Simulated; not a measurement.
# Rh2LuSi2, LDA: a self-consistent calculation at fixed positions

Program: an electronic-structure code (development build), plane waves with its own PAW datasets. The cell matches entry 1537999 of the Crystallography Open Database, at 0.969 times its volume per atom.

## Input

Lengths are in Å, energies in eV and positions fractional. Keys for the starting density, mixing and convergence are left out.

```yaml
crystal:
  lattice:
    - [-1.97875831, 1.97875831, 4.88258613]
    - [1.97875831, -1.97875831, 4.88258613]
    - [1.97875831, 1.97875831, -4.88258613]
  atoms:
    - { symbol: Rh, position: [0.75, 0.25, 0.5] }
    - { symbol: Rh, position: [0.25, 0.75, 0.5] }
    - { symbol: Lu, position: [0.0, 0.0, 0.0] }
    - { symbol: Si, position: [0.362, 0.362, 0.0] }
    - { symbol: Si, position: [0.638, 0.638, 0.0] }
kpoints:
  mp_grid: { grid: [5, 5, 6], shift: [0.0, 0.0, 0.0] }
magnetization:
  spin_polarized: false
scf:
  occupations: { method: fermi_dirac }
  lower_state_search: "off"
hamiltonian:
  pseudopotentials: { kind: paw }
  xc: lda
basis:
  ecutwfc: 420
```

## Result

- Free energy: -28272.6543 eV per cell, -5654.5309 eV per atom (its zero depends on the PAW datasets)
- Energy extrapolated to zero smearing: -28272.6163 eV per cell
- Valence electrons: 67
- k-points at the start of the run: 48
- Spin: not polarised

Electrons near each atom are the smooth valence density's integral over a sphere (radii in Å: Rh 1.40, Lu 1.40, Si 1.40). The spheres may overlap, only waves up to 11 Å⁻¹ are summed, and the values aren't ionic charges.

| Atom | Electrons |
|---|---|
| Rh 1 | 16.96 |
| Rh 2 | 16.96 |
| Lu 3 | 22.87 |
| Si 4 | 4.32 |
| Si 5 | 4.32 |

Long-wave Fourier components of the smooth valence density, as its integral over the cell times exp(-iG·r), in electrons:

| h k l | d, Å | Re | Im |
|---|---|---|---|
| 1 1 -1 | 4.883 | -7.87 | 0.00 |
| 0 1 0 | 3.668 | 16.8 | 0.00 |
| 0 1 -1 | 3.668 | 16.8 | 0.00 |
| 1 0 0 | 3.668 | 16.8 | 0.00 |
| 1 0 -1 | 3.668 | 16.8 | 0.00 |
| 0 0 1 | 2.798 | -2.02 | 0.00 |
| 1 -1 0 | 2.798 | -2.03 | 0.00 |
| 1 2 -2 | 2.514 | 16.3 | 0.00 |
| 1 2 -1 | 2.514 | 16.3 | 0.00 |
| 2 1 -2 | 2.514 | 16.3 | 0.00 |
| 2 1 -1 | 2.514 | 16.3 | 0.00 |
| 2 2 -2 | 2.441 | 31.3 | 0.00 |
| 0 2 -1 | 2.428 | 32.0 | 0.00 |
| 1 1 0 | 2.428 | 32.0 | 0.00 |

This state isn't known to be the ground state.
